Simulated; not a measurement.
# Au3Cd3Ce3, PBE: a self-consistent calculation at fixed positions

Program: an electronic-structure code (development build), plane waves with its own PAW datasets. The cell is strained, with displaced atoms. It was generated, and needn't be a real material.

## Input

Lengths are in Å, energies in eV and positions fractional. Keys for the starting density, mixing and convergence are left out.

```yaml
crystal:
  lattice:
    - [7.960736, 0.050446, -0.001057]
    - [-3.936681, 6.827139, 0.06963]
    - [-0.000553, 0.041787, 4.050436]
  atoms:
    - { symbol: Au, position: [0.993624, 0.983511, 0.99392] }
    - { symbol: Cd, position: [0.73842, 0.015634, 0.478717] }
    - { symbol: Cd, position: [0.246853, 0.263786, 0.489124] }
    - { symbol: Cd, position: [0.005763, 0.755979, 0.532327] }
    - { symbol: Au, position: [0.333515, 0.674928, 0.494299] }
    - { symbol: Au, position: [0.691308, 0.324438, 0.506278] }
    - { symbol: Ce, position: [0.43052, 0.004495, 0.000895] }
    - { symbol: Ce, position: [0.590163, 0.587467, 0.000391] }
    - { symbol: Ce, position: [0.004984, 0.40272, 0.962654] }
kpoints:
  mp_grid: { grid: [3, 3, 5], shift: [0.0, 0.5, 0.5] }
magnetization:
  spin_polarized: false
scf:
  occupations: { method: fermi_dirac }
  lower_state_search: "off"
hamiltonian:
  pseudopotentials: { kind: paw }
  xc: pbe
basis:
  ecutwfc: 420
```

## Result

- Free energy: -83942.8213 eV per cell, -9326.9801 eV per atom (its zero depends on the PAW datasets)
- Energy extrapolated to zero smearing: -83942.4493 eV per cell
- Valence electrons: 153
- k-points at the start of the run: 23
- Spin: not polarised

Electrons near each atom are the smooth valence density's integral over a sphere (radii in Å: Au 1.40, Cd 1.40, Ce 1.40). The spheres may overlap, only waves up to 11 Å⁻¹ are summed, and the values aren't ionic charges.

| Atom | Electrons |
|---|---|
| Au 1 | 17.88 |
| Cd 2 | 18.88 |
| Cd 3 | 18.78 |
| Cd 4 | 18.82 |
| Au 5 | 17.91 |
| Au 6 | 17.95 |
| Ce 7 | 9.31 |
| Ce 8 | 9.26 |
| Ce 9 | 9.31 |

Long-wave Fourier components of the smooth valence density, as its integral over the cell times exp(-iG·r), in electrons:

| h k l | d, Å | Re | Im |
|---|---|---|---|
| 1 0 0 | 6.921 | 12.5 | 1.94 |
| 0 1 0 | 6.851 | 12.4 | -0.77 |
| 1 -1 0 | 6.845 | 4.68 | 3.57 |
| 0 0 1 | 4.050 | -41.2 | 2.16 |
| 1 1 0 | 3.983 | 19.7 | 20.1 |
| 2 -1 0 | 3.980 | 21.5 | -26.9 |
| 1 -2 0 | 3.940 | 9.63 | 12.5 |
| 0 1 1 | 3.518 | 5.04 | 0.27 |
| 1 0 1 | 3.511 | 6.67 | 5.86 |
| 1 -1 -1 | 3.502 | 8.16 | -1.64 |
| 1 0 -1 | 3.480 | 6.28 | -4.23 |
| 1 -1 1 | 3.469 | 18.2 | -4.26 |
| 2 0 0 | 3.461 | -6.08 | -1.28 |
| 0 1 -1 | 3.455 | 10.1 | 5.05 |

This state isn't known to be the ground state.
